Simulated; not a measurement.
# Ca12N4P4, r2SCAN: a self-consistent calculation at fixed positions

Program: an electronic-structure code (development build), plane waves with its own PAW datasets. The cell is strained, with displaced atoms. It was generated, and needn't be a real material.

## Input

Lengths are in Å, energies in eV and positions fractional. Keys for the starting density, mixing and convergence are left out.

```yaml
crystal:
  lattice:
    - [4.798517, -0.021188, -4.781228]
    - [-0.009866, 9.736039, 0.032509]
    - [4.795543, 0.011322, 4.778254]
  atoms:
    - { symbol: Ca, position: [0.260972, 0.240148, 0.74848] }
    - { symbol: Ca, position: [0.254853, 0.768561, 0.726013] }
    - { symbol: Ca, position: [0.71658, 0.26412, 0.239706] }
    - { symbol: Ca, position: [0.722301, 0.754684, 0.250953] }
    - { symbol: Ca, position: [0.99795, 0.984394, 0.484986] }
    - { symbol: Ca, position: [0.02159, 0.493867, 0.511332] }
    - { symbol: Ca, position: [0.489412, 0.985829, 0.006003] }
    - { symbol: Ca, position: [0.469312, 0.508731, 0.99691] }
    - { symbol: Ca, position: [0.23905, 0.233064, 0.244794] }
    - { symbol: Ca, position: [0.249977, 0.725, 0.244865] }
    - { symbol: Ca, position: [0.780344, 0.265062, 0.75379] }
    - { symbol: Ca, position: [0.753778, 0.759687, 0.735564] }
    - { symbol: "N", position: [0.018197, 0.248427, 0.480768] }
    - { symbol: "N", position: [0.013342, 0.747911, 0.499414] }
    - { symbol: "N", position: [0.465451, 0.230414, 0.988203] }
    - { symbol: "N", position: [0.523634, 0.728601, 0.009433] }
    - { symbol: P, position: [0.981825, 0.006231, 0.982079] }
    - { symbol: P, position: [0.022608, 0.509472, 0.971733] }
    - { symbol: P, position: [0.473529, 0.989708, 0.509414] }
    - { symbol: P, position: [0.47621, 0.507597, 0.491258] }
kpoints:
  mp_grid: { grid: [3, 2, 3], shift: [0.5, 0.0, 0.0] }
magnetization:
  spin_polarized: false
scf:
  occupations: { method: methfessel_paxton, width: 0.0286 }
  lower_state_search: "off"
hamiltonian:
  pseudopotentials: { kind: paw }
  xc: r2scan
basis:
  ecutwfc: 500
```

## Result

- Free energy: -26458.1176 eV per cell, -1322.9059 eV per atom (its zero depends on the PAW datasets)
- Energy extrapolated to zero smearing: -26458.1176 eV per cell
- Valence electrons: 160
- k-points at the start of the run: 10
- Spin: not polarised

Electrons near each atom are the smooth valence density's integral over a sphere (radii in Å: Ca 1.40, N 1.02, P 1.39). The spheres may overlap, only waves up to 11 Å⁻¹ are summed, and the values aren't ionic charges.

| Atom | Electrons |
|---|---|
| Ca 1 | 8.64 |
| Ca 2 | 8.56 |
| Ca 3 | 8.43 |
| Ca 4 | 8.62 |
| Ca 5 | 8.51 |
| Ca 6 | 8.50 |
| Ca 7 | 8.48 |
| Ca 8 | 8.59 |
| Ca 9 | 8.64 |
| Ca 10 | 8.55 |
| Ca 11 | 8.43 |
| Ca 12 | 8.50 |
| N 13 | 4.80 |
| N 14 | 4.85 |
| N 15 | 4.83 |
| N 16 | 4.88 |
| P 17 | 4.27 |
| P 18 | 4.29 |
| P 19 | 4.31 |
| P 20 | 4.30 |

Long-wave Fourier components of the smooth valence density, as its integral over the cell times exp(-iG·r), in electrons:

| h k l | d, Å | Re | Im |
|---|---|---|---|
| 0 1 0 | 9.736 | 0.17 | 2.44 |
| 1 0 0 | 6.774 | -1.39 | -6.58 |
| 0 0 1 | 6.770 | -0.88 | 0.29 |
| 1 -1 0 | 5.577 | 2.07 | 3.60 |
| 0 1 1 | 5.567 | 0.05 | -1.83 |
| 0 1 -1 | 5.549 | -0.55 | -2.88 |
| 1 1 0 | 5.544 | -2.10 | -1.16 |
| 0 2 0 | 4.868 | -33.6 | 0.33 |
| 1 0 1 | 4.797 | -34.3 | 4.86 |
| 1 0 -1 | 4.780 | -34.3 | -2.29 |
| 1 -1 1 | 4.306 | 2.78 | -0.12 |
| 1 -1 -1 | 4.302 | -0.61 | 3.32 |
| 1 1 1 | 4.300 | -0.24 | -2.24 |
| 1 1 -1 | 4.279 | -1.91 | 1.39 |

This state isn't known to be the ground state.
